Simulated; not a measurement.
# Si2, PBE: a self-consistent calculation at fixed positions

Program: an electronic-structure code (development build), plane waves with its own PAW datasets. The system is an isolated atom, molecule or cluster in a periodic box.

## Input

Lengths are in Å, energies in eV and positions fractional. Keys for the starting density, mixing and convergence are left out.

```yaml
crystal:
  lattice:
    - [7.169241, 0.0, 0.0]
    - [0.0, 9.096639, 0.0]
    - [0.0, 0.0, 8.821678]
  atoms:
    - { symbol: Si, position: [0.858791, 0.719711, 0.08937] }
    - { symbol: Si, position: [0.756175, 0.469007, 0.27227] }
kpoints:
  mp_grid: { grid: [1, 1, 1], shift: [0.0, 0.0, 0.0] }
magnetization:
  spin_polarized: false
scf:
  occupations: { method: fermi_dirac }
  lower_state_search: "off"
hamiltonian:
  pseudopotentials: { kind: paw }
  xc: pbe
basis:
  ecutwfc: 420
```

## Result

- Free energy: -1264.6096 eV per cell, -632.3048 eV per atom (its zero depends on the PAW datasets)
- Energy extrapolated to zero smearing: -1264.4643 eV per cell
- Valence electrons: 8
- k-points at the start of the run: 1
- Spin: not polarised

Electrons near each atom are the smooth valence density's integral over a sphere (radii in Å: Si 1.40). The spheres may overlap, only waves up to 11 Å⁻¹ are summed, and the values aren't ionic charges.

| Atom | Electrons |
|---|---|
| Si 1 | 2.59 |
| Si 2 | 2.59 |

Long-wave Fourier components of the smooth valence density, as its integral over the cell times exp(-iG·r), in electrons:

| h k l | d, Å | Re | Im |
|---|---|---|---|
| 0 1 0 | 9.097 | -3.98 | 2.68 |
| 0 0 1 | 8.822 | 2.39 | -5.16 |
| 1 0 0 | 7.169 | 2.11 | 5.59 |
| 0 1 1 | 6.333 | 0.90 | 5.65 |
| 0 1 -1 | 6.333 | -1.06 | -0.64 |
| 1 1 0 | 5.631 | -1.95 | -1.38 |
| 1 -1 0 | 5.631 | 1.11 | -4.72 |
| 1 0 1 | 5.564 | 5.21 | 0.38 |
| 1 0 -1 | 5.564 | -2.33 | 2.38 |
| 1 1 1 | 4.746 | -3.47 | 1.98 |
| 1 1 -1 | 4.746 | -0.07 | 0.41 |
| 1 -1 1 | 4.746 | -1.83 | -1.44 |
| 1 -1 -1 | 4.746 | 4.56 | -0.94 |
| 0 2 0 | 4.548 | 0.01 | -0.03 |

This state isn't known to be the ground state.
